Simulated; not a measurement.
# Se2Au2, LDA: a self-consistent calculation at fixed positions

Program: an electronic-structure code (development build), plane waves with its own PAW datasets. The cell is strained, with displaced atoms. It was generated, and needn't be a real material.

## Input

Lengths are in Å, energies in eV and positions fractional. Keys for the starting density, mixing and convergence are left out.

```yaml
crystal:
  lattice:
    - [0.001502, 3.596323, 0.027429]
    - [4.130169, -1.796449, -0.069007]
    - [1.78957, -0.044358, -5.874327]
  atoms:
    - { symbol: Se, position: [0.145279, 0.338599, 0.258185] }
    - { symbol: Se, position: [0.814082, 0.65826, 0.708373] }
    - { symbol: Au, position: [0.512541, 0.036808, 0.480247] }
    - { symbol: Au, position: [0.039387, 0.009026, 0.008998] }
kpoints:
  mp_grid: { grid: [6, 5, 3], shift: [0.5, 0.0, 0.0] }
magnetization:
  spin_polarized: false
scf:
  occupations: { method: gaussian, width: 0.2554 }
  lower_state_search: "off"
hamiltonian:
  pseudopotentials: { kind: paw }
  xc: lda
basis:
  ecutwfc: 420
```

## Result

- Free energy: -36496.1246 eV per cell, -9124.0312 eV per atom (its zero depends on the PAW datasets)
- Energy extrapolated to zero smearing: -36496.1165 eV per cell
- Valence electrons: 70
- k-points at the start of the run: 45
- Spin: not polarised

Electrons near each atom are the smooth valence density's integral over a sphere (radii in Å: Se 1.40, Au 1.40). The spheres may overlap, only waves up to 11 Å⁻¹ are summed, and the values aren't ionic charges.

| Atom | Electrons |
|---|---|
| Se 1 | 15.36 |
| Se 2 | 15.01 |
| Au 3 | 18.11 |
| Au 4 | 17.82 |

Long-wave Fourier components of the smooth valence density, as the integral over the cell of the density times exp(-iG·r), in electrons:

| h k l | d, Å | Re | Im |
|---|---|---|---|
| 0 0 1 | 5.849 | -4.23 | -3.43 |
| 0 1 0 | 3.936 | 14.5 | -4.15 |
| 0 1 1 | 3.853 | -18.3 | -2.25 |
| 1 0 0 | 3.277 | 11.1 | -0.61 |
| 1 -1 0 | 3.264 | 10.3 | -3.03 |
| 1 -1 -1 | 3.037 | 2.76 | -1.48 |
| 1 0 1 | 3.007 | 3.18 | -7.64 |
| 0 0 2 | 2.925 | 2.57 | -2.73 |
| 0 1 -1 | 2.884 | 20.0 | 2.09 |
| 0 1 2 | 2.788 | 37.2 | 1.76 |
| 1 0 -1 | 2.731 | 36.7 | -3.85 |
| 1 -1 1 | 2.694 | 36.2 | 3.92 |
| 1 -1 -2 | 2.348 | -2.83 | 0.44 |
| 1 0 2 | 2.316 | -4.06 | -5.90 |

This state isn't known to be the ground state.
